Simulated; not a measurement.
# Cu2LuGe2, r2SCAN +U with spin-orbit coupling: a self-consistent calculation at fixed positions

Program: an electronic-structure code (development build), plane waves with its own PAW datasets. The cell is a known structure type with other elements put in, then strained and with its atoms displaced. It was generated, and needn't be a real material.

## Input

Lengths are in Å, energies in eV and positions fractional. Keys for the starting density, mixing and convergence are left out.

```yaml
crystal:
  lattice:
    - [0.002616, 3.941474, -0.004658]
    - [3.92185, 0.002616, 0.022467]
    - [1.933165, 1.978071, -5.029911]
  atoms:
    - { symbol: Cu, position: [0.394462, 0.395426, 0.231543], spin: 1, spin_axis: [0.33678, 0.3446, -0.87626] }
    - { symbol: Cu, position: [0.613094, 0.598217, 0.765963], spin: 1, spin_axis: [0.33678, 0.3446, -0.87626] }
    - { symbol: Lu, position: [0.996869, 0.006217, 0.007162] }
    - { symbol: Ge, position: [0.738419, 0.270217, 0.509121] }
    - { symbol: Ge, position: [0.237113, 0.748713, 0.503238] }
kpoints:
  mp_grid: { grid: [5, 5, 4], shift: [0.0, 0.0, 0.5] }
magnetization:
  noncollinear: true
  spin_orbit: true
scf:
  occupations: { method: fermi_dirac }
hamiltonian:
  pseudopotentials: { kind: paw_fr }
  xc: r2scan
  hubbard:
    projectors: all-electron-ortho-atomic
    sites: [{ species: Cu, l: d, u_eff: 5.05 }]
basis:
  ecutwfc: 500
```

## Result

- Free energy: -36578.1170 eV per cell, -7315.6234 eV per atom (its zero depends on the PAW datasets)
- Energy extrapolated to zero smearing: -36578.0917 eV per cell
- Valence electrons: 91
- k-points at the start of the run: 100
- Spin: spinor wavefunctions, with every site's spin moment under 0.01 μB

Electrons near each atom are the smooth valence density's integral over a sphere (radii in Å: Cu 1.40, Lu 1.40, Ge 1.40). The spheres may overlap, only waves up to 11 Å⁻¹ are summed, and the values aren't ionic charges.

| Atom | Electrons |
|---|---|
| Cu 1 | 19.03 |
| Cu 2 | 19.15 |
| Lu 3 | 22.82 |
| Ge 4 | 13.29 |
| Ge 5 | 13.23 |

Eigenvalues of the Hubbard occupation matrices (spin and orbital together):

- Cu 1 3d: 0.97 0.97 0.97 0.97 0.98 0.98 0.98 0.98 0.98 0.98
- Cu 2 3d: 0.96 0.96 0.97 0.97 0.98 0.98 0.98 0.98 0.98 0.98

Long-wave Fourier components of the smooth valence density, as its integral over the cell times exp(-iG·r), in electrons:

| h k l | d, Å | Re | Im |
|---|---|---|---|
| 0 0 1 | 5.039 | 1.10 | 0.00 |
| 1 0 1 | 3.674 | -4.14 | -0.14 |
| 0 1 0 | 3.669 | -7.97 | -1.17 |
| 1 0 0 | 3.668 | -5.45 | 0.96 |
| 0 1 1 | 3.640 | -0.76 | -2.37 |
| 1 1 1 | 2.782 | 25.7 | -0.54 |
| 1 -1 0 | 2.778 | 26.1 | -2.81 |
| 0 1 -1 | 2.566 | 30.0 | 0.24 |
| 1 0 2 | 2.560 | 32.9 | -1.22 |
| 1 0 -1 | 2.554 | 30.4 | 0.55 |
| 0 1 2 | 2.537 | 31.1 | -1.09 |
| 0 0 2 | 2.519 | 6.37 | -3.13 |
| 1 -1 1 | 2.443 | 36.0 | 1.72 |
| 1 1 0 | 2.442 | 38.3 | -0.02 |

This state isn't known to be the ground state.
